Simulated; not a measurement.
# Be2Re6, PBEsol: a self-consistent calculation at fixed positions

Program: an electronic-structure code (development build), plane waves with its own PAW datasets. The cell is a known structure type with other elements put in, then strained and with its atoms displaced. It was generated, and needn't be a real material.

## Input

Lengths are in Å, energies in eV and positions fractional. Keys for the starting density, mixing and convergence are left out.

```yaml
crystal:
  lattice:
    - [2.965734, -0.003499, 0.072494]
    - [1.488505, -4.668699, -0.032987]
    - [-0.182063, -0.107913, -7.396972]
  atoms:
    - { symbol: Be, position: [0.74417, 0.525839, 0.750068] }
    - { symbol: Be, position: [0.227899, 0.488715, 0.259475] }
    - { symbol: Re, position: [0.420347, 0.130298, 0.750713] }
    - { symbol: Re, position: [0.599717, 0.828008, 0.254026] }
    - { symbol: Re, position: [0.096925, 0.725753, 0.937394] }
    - { symbol: Re, position: [0.895072, 0.246014, 0.441056] }
    - { symbol: Re, position: [0.848083, 0.255531, 0.062915] }
    - { symbol: Re, position: [0.121508, 0.723257, 0.560273] }
kpoints:
  mp_grid: { grid: [6, 4, 3], shift: [0.0, 0.5, 0.0] }
magnetization:
  spin_polarized: false
scf:
  occupations: { method: fermi_dirac }
  lower_state_search: "off"
hamiltonian:
  pseudopotentials: { kind: paw }
  xc: pbesol
basis:
  ecutwfc: 420
```

## Result

- Free energy: -64603.9667 eV per cell, -8075.4958 eV per atom (its zero depends on the PAW datasets)
- Energy extrapolated to zero smearing: -64603.9007 eV per cell
- Valence electrons: 94
- k-points at the start of the run: 36
- Spin: not polarised

Electrons near each atom are the smooth valence density's integral over a sphere (radii in Å: Be 1.31, Re 1.40). The spheres may overlap, only waves up to 11 Å⁻¹ are summed, and the values aren't ionic charges.

| Atom | Electrons |
|---|---|
| Be 1 | 3.37 |
| Be 2 | 3.47 |
| Re 3 | 13.84 |
| Re 4 | 13.93 |
| Re 5 | 13.96 |
| Re 6 | 13.93 |
| Re 7 | 13.84 |
| Re 8 | 14.02 |

Long-wave Fourier components of the smooth valence density, as its integral over the cell times exp(-iG·r), in electrons:

| h k l | d, Å | Re | Im |
|---|---|---|---|
| 0 0 1 | 7.388 | -0.58 | 0.08 |
| 0 1 0 | 4.665 | 6.96 | 1.61 |
| 0 1 1 | 3.998 | 0.57 | 0.84 |
| 0 1 -1 | 3.893 | -1.44 | -1.21 |
| 0 0 2 | 3.694 | 6.77 | 0.58 |
| 0 1 2 | 2.939 | -10.5 | -0.95 |
| 0 1 -2 | 2.855 | -8.74 | -1.98 |
| 1 1 0 | 2.827 | 4.19 | 1.71 |
| 1 0 0 | 2.821 | 9.49 | 2.10 |
| 1 0 -1 | 2.686 | -14.7 | 2.11 |
| 1 1 -1 | 2.674 | 13.1 | 3.12 |
| 1 1 1 | 2.607 | -12.0 | 0.20 |
| 1 0 1 | 2.588 | 12.6 | 1.91 |
| 0 0 3 | 2.463 | -0.21 | 0.09 |

This state isn't known to be the ground state.
